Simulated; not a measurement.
# Rh2CaSi2, a composed functional: a self-consistent calculation at fixed positions

Program: an electronic-structure code (development build), plane waves with its own PAW datasets. The cell is a known structure type with other elements put in, then strained and with its atoms displaced. It was generated, and needn't be a real material.

## Input

Lengths are in Å, energies in eV and positions fractional. Keys for the starting density, mixing and convergence are left out.

```yaml
crystal:
  lattice:
    - [-0.050626, 4.17824, 0.033963]
    - [4.171541, -0.050626, 0.024684]
    - [2.030068, 2.021993, -4.783599]
  atoms:
    - { symbol: Rh, position: [0.800305, 0.244781, 0.478125] }
    - { symbol: Rh, position: [0.286191, 0.761123, 0.50205] }
    - { symbol: Ca, position: [0.031433, 0.04296, 0.991358] }
    - { symbol: Si, position: [0.36496, 0.3756, 0.25232] }
    - { symbol: Si, position: [0.647387, 0.626131, 0.768055] }
kpoints:
  mp_grid: { grid: [5, 5, 4], shift: [0.0, 0.0, 0.5] }
magnetization:
  spin_polarized: false
scf:
  occupations: { method: fermi_dirac }
  lower_state_search: "off"
hamiltonian:
  pseudopotentials: { kind: paw }
  xc: { exchange: r2scan, correlation: pbesol }
basis:
  ecutwfc: 500
```

## Result

- Free energy: -15958.4433 eV per cell, -3191.6887 eV per atom (its zero depends on the PAW datasets)
- Energy extrapolated to zero smearing: -15958.4071 eV per cell
- Valence electrons: 52
- k-points at the start of the run: 50
- Spin: not polarised

Electrons near each atom are the smooth valence density's integral over a sphere (radii in Å: Rh 1.40, Ca 1.40, Si 1.40). The spheres may overlap, only waves up to 11 Å⁻¹ are summed, and the values aren't ionic charges.

| Atom | Electrons |
|---|---|
| Rh 1 | 16.55 |
| Rh 2 | 16.49 |
| Ca 3 | 8.50 |
| Si 4 | 4.03 |
| Si 5 | 3.72 |

Long-wave Fourier components of the smooth valence density, as its integral over the cell times exp(-iG·r), in electrons:

| h k l | d, Å | Re | Im |
|---|---|---|---|
| 0 0 1 | 4.812 | -20.2 | -1.37 |
| 1 0 0 | 3.856 | 5.37 | -1.54 |
| 0 1 0 | 3.844 | 5.15 | -1.83 |
| 0 1 1 | 3.809 | 0.58 | -1.40 |
| 1 0 1 | 3.808 | 4.44 | -0.81 |
| 1 -1 0 | 2.988 | -13.0 | 5.74 |
| 1 1 1 | 2.916 | -13.4 | 2.36 |
| 1 0 -1 | 2.565 | 3.49 | -0.45 |
| 0 1 -1 | 2.558 | 5.82 | -1.53 |
| 1 -1 -1 | 2.542 | 21.9 | -5.54 |
| 1 -1 1 | 2.535 | 22.8 | -2.92 |
| 0 1 2 | 2.527 | 9.03 | -0.47 |
| 1 0 2 | 2.524 | 3.44 | -0.22 |
| 1 1 0 | 2.517 | 21.5 | -7.33 |

This state isn't known to be the ground state.
